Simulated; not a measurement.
# Pd4Al2Ca4Au, PBE: a self-consistent calculation at fixed positions

Program: an electronic-structure code (development build), plane waves with its own PAW datasets. The cell is a crystal's, with a point defect. It was generated, and needn't be a real material.

## Input

Lengths are in Å, energies in eV and positions fractional. Keys for the starting density, mixing and convergence are left out.

```yaml
crystal:
  lattice:
    - [0.188709, 5.915111, 0.026837]
    - [4.987727, -2.793663, -0.009944]
    - [1.700423, 0.019836, -7.811798]
  atoms:
    - { symbol: Pd, position: [0.274843, 0.289622, 0.028896] }
    - { symbol: Pd, position: [0.978586, 0.715742, 0.511524] }
    - { symbol: Pd, position: [0.735524, 0.736665, 0.007466] }
    - { symbol: Pd, position: [0.976892, 0.257053, 0.506493] }
    - { symbol: Al, position: [0.092504, 0.950196, 0.750517] }
    - { symbol: Al, position: [0.881915, 0.985318, 0.212876] }
    - { symbol: Ca, position: [0.485508, 0.693954, 0.661023] }
    - { symbol: Ca, position: [0.764529, 0.328383, 0.830132] }
    - { symbol: Ca, position: [0.526906, 0.299406, 0.382084] }
    - { symbol: Ca, position: [0.250446, 0.69254, 0.118435] }
    - { symbol: Au, position: [0.546732, 0.900888, 0.366467] }
kpoints:
  mp_grid: { grid: [4, 4, 3], shift: [0.0, 0.0, 0.0] }
magnetization:
  spin_polarized: false
scf:
  occupations: { method: fermi_dirac }
  lower_state_search: "off"
hamiltonian:
  pseudopotentials: { kind: paw }
  xc: pbe
basis:
  ecutwfc: 420
```

## Result

- Free energy: -49387.0213 eV per cell, -4489.7292 eV per atom (its zero depends on the PAW datasets)
- Energy extrapolated to zero smearing: -49386.9433 eV per cell
- Valence electrons: 137
- k-points at the start of the run: 26
- Spin: not polarised

Electrons near each atom are the smooth valence density's integral over a sphere (radii in Å: Pd 1.40, Al 1.40, Ca 1.40, Au 1.40). The spheres may overlap, only waves up to 11 Å⁻¹ are summed, and the values aren't ionic charges.

| Atom | Electrons |
|---|---|
| Pd 1 | 17.32 |
| Pd 2 | 17.33 |
| Pd 3 | 17.41 |
| Pd 4 | 17.27 |
| Al 5 | 2.05 |
| Al 6 | 2.84 |
| Ca 7 | 8.71 |
| Ca 8 | 8.47 |
| Ca 9 | 8.72 |
| Ca 10 | 8.60 |
| Au 11 | 18.33 |

Long-wave Fourier components of the smooth valence density, as its integral over the cell times exp(-iG·r), in electrons:

| h k l | d, Å | Re | Im |
|---|---|---|---|
| 0 0 1 | 7.813 | -11.9 | -11.6 |
| 1 0 0 | 5.225 | -0.59 | 9.89 |
| 0 1 0 | 4.959 | -4.31 | 10.3 |
| 1 -1 0 | 4.936 | 7.93 | 13.1 |
| 0 1 1 | 4.657 | -5.95 | -12.3 |
| 1 0 1 | 4.568 | -20.5 | 3.55 |
| 1 -1 -1 | 4.404 | 24.4 | -6.73 |
| 1 0 -1 | 4.149 | -5.93 | -20.7 |
| 1 -1 1 | 3.975 | 32.6 | -1.21 |
| 0 0 2 | 3.906 | 45.1 | 3.72 |
| 0 1 -1 | 3.835 | -12.2 | 8.46 |
| 0 1 2 | 3.444 | 3.84 | 11.5 |
| 1 0 2 | 3.297 | 4.84 | -13.9 |
| 1 -1 -2 | 3.247 | 17.2 | 11.3 |

This state isn't known to be the ground state.
